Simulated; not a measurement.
# O6Tl2Dy2, r2SCAN: a self-consistent calculation at fixed positions

Program: an electronic-structure code (development build), plane waves with its own PAW datasets. The cell is a known structure type with other elements put in, at an estimated volume. It was generated, and needn't be a real material.

## Input

Lengths are in Å, energies in eV and positions fractional. Keys for the starting density, mixing and convergence are left out.

```yaml
crystal:
  lattice:
    - [5.743365, 0.0, 0.0]
    - [-2.871682, 4.9739, 0.0]
    - [0.0, -3.31593, 5.470165]
  atoms:
    - { symbol: O, position: [0.5375, 0.479, 0.7815] }
    - { symbol: O, position: [0.3025, 0.84, 0.7815] }
    - { symbol: O, position: [0.9415, 0.244, 0.7815] }
    - { symbol: O, position: [0.4625, 0.521, 0.2185] }
    - { symbol: O, position: [0.6975, 0.16, 0.2185] }
    - { symbol: O, position: [0.0585, 0.756, 0.2185] }
    - { symbol: Tl, position: [0.3404, 0.6808, 0.0212] }
    - { symbol: Tl, position: [0.6596, 0.3192, 0.9788] }
    - { symbol: Dy, position: [0.1312, 0.2624, 0.3936] }
    - { symbol: Dy, position: [0.8688, 0.7376, 0.6064] }
kpoints:
  mp_grid: { grid: [4, 4, 4], shift: [0.0, 0.0, 0.0] }
magnetization:
  spin_polarized: false
scf:
  occupations: { method: gaussian, width: 0.2779 }
  lower_state_search: standard
hamiltonian:
  pseudopotentials: { kind: paw }
  xc: r2scan
basis:
  ecutwfc: 500
```

## Result

- Free energy: -47557.5207 eV per cell, -4755.7521 eV per atom (its zero depends on the PAW datasets)
- Energy extrapolated to zero smearing: -47557.2077 eV per cell
- Valence electrons: 102
- k-points at the start of the run: 14
- Spin: not polarised

Electrons near each atom are the smooth valence density's integral over a sphere (radii in Å: O 0.95, Tl 1.40, Dy 1.40). The spheres may overlap, only waves up to 11 Å⁻¹ are summed, and the values aren't ionic charges.

| Atom | Electrons |
|---|---|
| O 1 | 5.67 |
| O 2 | 5.67 |
| O 3 | 5.67 |
| O 4 | 5.67 |
| O 5 | 5.67 |
| O 6 | 5.67 |
| Tl 7 | 11.56 |
| Tl 8 | 11.56 |
| Dy 9 | 17.61 |
| Dy 10 | 17.61 |

Long-wave Fourier components of the smooth valence density, as its integral over the cell times exp(-iG·r), in electrons:

| h k l | d, Å | Re | Im |
|---|---|---|---|
| 0 0 1 | 5.470 | 0.88 | 0.00 |
| 0 1 -1 | 4.760 | 7.13 | 0.00 |
| 1 0 0 | 4.760 | 7.13 | 0.00 |
| 1 -1 0 | 4.760 | 7.13 | 0.00 |
| 0 1 0 | 4.253 | -14.5 | 0.00 |
| 1 0 -1 | 4.253 | -14.5 | 0.00 |
| 1 -1 1 | 4.253 | -14.5 | 0.00 |
| 0 1 -2 | 3.165 | -32.5 | 0.00 |
| 1 0 1 | 3.165 | -32.5 | 0.00 |
| 1 -1 -1 | 3.165 | -32.5 | 0.00 |
| 1 1 -1 | 2.872 | 25.4 | 0.00 |
| 1 -2 1 | 2.872 | 25.4 | 0.00 |
| 2 -1 0 | 2.872 | 25.4 | 0.00 |
| 0 1 1 | 2.739 | -15.2 | 0.00 |

This state isn't known to be the ground state.
